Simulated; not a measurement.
# TeS2, r2SCAN: a self-consistent calculation at fixed positions

Program: an electronic-structure code (development build), plane waves with its own PAW datasets. The cell is a crystal's, with a point defect. It was generated, and needn't be a real material.

## Input

Lengths are in Å, energies in eV and positions fractional. Keys for the starting density, mixing and convergence are left out.

```yaml
crystal:
  lattice:
    - [1.892293, 3.490621, 0.014895]
    - [-2.097095, 3.608864, -0.01153]
    - [0.115211, -2.363043, 7.141275]
  atoms:
    - { symbol: Te, position: [0.44396, 0.5836, 0.479947] }
    - { symbol: S, position: [0.272808, 0.266979, 0.804633] }
    - { symbol: S, position: [0.72832, 0.699219, 0.213578] }
kpoints:
  mp_grid: { grid: [5, 5, 3], shift: [0.0, 0.5, 0.0] }
magnetization:
  spin_polarized: false
scf:
  occupations: { method: fermi_dirac }
  lower_state_search: "off"
hamiltonian:
  pseudopotentials: { kind: paw }
  xc: r2scan
basis:
  ecutwfc: 500
```

## Result

- Free energy: -8803.6381 eV per cell, -2934.5460 eV per atom (its zero depends on the PAW datasets)
- Energy extrapolated to zero smearing: -8803.6192 eV per cell
- Valence electrons: 28
- k-points at the start of the run: 38
- Spin: not polarised

Electrons near each atom are the smooth valence density's integral over a sphere (radii in Å: Te 1.40, S 1.32). The spheres may overlap, only waves up to 11 Å⁻¹ are summed, and the values aren't ionic charges.

| Atom | Electrons |
|---|---|
| Te 1 | 13.63 |
| S 2 | 4.81 |
| S 3 | 4.91 |

Long-wave Fourier components of the smooth valence density, as its integral over the cell times exp(-iG·r), in electrons:

| h k l | d, Å | Re | Im |
|---|---|---|---|
| 0 0 1 | 7.142 | -11.1 | -1.87 |
| 0 0 2 | 3.571 | 4.59 | 3.29 |
| 0 1 0 | 3.509 | -10.3 | 4.95 |
| 1 1 -1 | 3.497 | -9.47 | 3.02 |
| 0 1 -1 | 3.393 | 2.14 | -7.15 |
| 1 1 0 | 3.367 | 4.33 | -2.36 |
| 1 0 0 | 3.354 | -10.3 | -3.40 |
| 1 0 -1 | 3.221 | 3.97 | 1.90 |
| 1 1 -2 | 2.954 | 13.0 | -2.76 |
| 0 1 1 | 2.952 | 12.7 | -3.38 |
| 1 0 1 | 2.880 | 12.2 | 3.88 |
| 0 1 -2 | 2.755 | -7.41 | 5.64 |
| 1 1 1 | 2.734 | -10.9 | 0.29 |
| 1 0 -2 | 2.643 | -9.73 | -1.02 |

This state isn't known to be the ground state.
